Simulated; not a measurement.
# K2Se3Nb2, PBE: a self-consistent calculation at fixed positions

Program: an electronic-structure code (development build), plane waves with its own PAW datasets. The cell is a crystal's, with a point defect. It was generated, and needn't be a real material.

## Input

Lengths are in Å, energies in eV and positions fractional. Keys for the starting density, mixing and convergence are left out.

```yaml
crystal:
  lattice:
    - [3.450798, 0.000735, 0.000415]
    - [-1.724763, 2.985933, -0.001048]
    - [0.002031, -0.004751, 16.883144]
  atoms:
    - { symbol: K, position: [0.063621, 0.012305, 0.010955] }
    - { symbol: K, position: [0.9847, 0.003769, 0.481433] }
    - { symbol: Se, position: [0.377698, 0.683916, 0.147227] }
    - { symbol: Se, position: [0.64989, 0.334143, 0.636027] }
    - { symbol: Se, position: [0.356554, 0.647075, 0.33924] }
    - { symbol: Nb, position: [0.053121, 0.108641, 0.244145] }
    - { symbol: Nb, position: [0.917149, 0.943609, 0.765001] }
kpoints:
  mp_grid: { grid: [6, 6, 1], shift: [0.0, 0.0, 0.5] }
magnetization:
  spin_polarized: false
scf:
  occupations: { method: fermi_dirac }
  lower_state_search: "off"
hamiltonian:
  pseudopotentials: { kind: paw }
  xc: pbe
total_charge: -2
basis:
  ecutwfc: 420
```

## Result

- Free energy: -28567.6393 eV per cell, -4081.0913 eV per atom (its zero depends on the PAW datasets)
- Energy extrapolated to zero smearing: -28567.5420 eV per cell
- Valence electrons: 94
- k-points at the start of the run: 20
- Spin: not polarised

Electrons near each atom are the smooth valence density's integral over a sphere (radii in Å: K 1.40, Se 1.40, Nb 1.40). The spheres may overlap, only waves up to 11 Å⁻¹ are summed, and the values aren't ionic charges.

| Atom | Electrons |
|---|---|
| K 1 | 8.01 |
| K 2 | 8.03 |
| Se 3 | 15.47 |
| Se 4 | 15.08 |
| Se 5 | 15.53 |
| Nb 6 | 11.82 |
| Nb 7 | 11.01 |

Long-wave Fourier components of the smooth valence density, as its integral over the cell times exp(-iG·r), in electrons:

| h k l | d, Å | Re | Im |
|---|---|---|---|
| 0 0 1 | 16.883 | -7.55 | -15.7 |
| 0 0 2 | 8.442 | -20.4 | -13.8 |
| 0 0 3 | 5.628 | 8.84 | -2.44 |
| 0 0 4 | 4.221 | -2.56 | -0.71 |
| 0 0 5 | 3.377 | 5.57 | 6.40 |
| 1 0 0 | 2.989 | 0.71 | -7.80 |
| 1 -1 0 | 2.987 | 11.7 | 13.3 |
| 0 1 0 | 2.986 | 4.86 | 6.78 |
| 1 0 -1 | 2.943 | 28.6 | -13.4 |
| 1 0 1 | 2.943 | -21.8 | -2.45 |
| 1 -1 1 | 2.942 | 28.1 | 6.23 |
| 1 -1 -1 | 2.941 | -22.9 | 3.88 |
| 0 1 -1 | 2.941 | -10.5 | 2.42 |
| 0 1 1 | 2.940 | 20.7 | 12.1 |

This state isn't known to be the ground state.
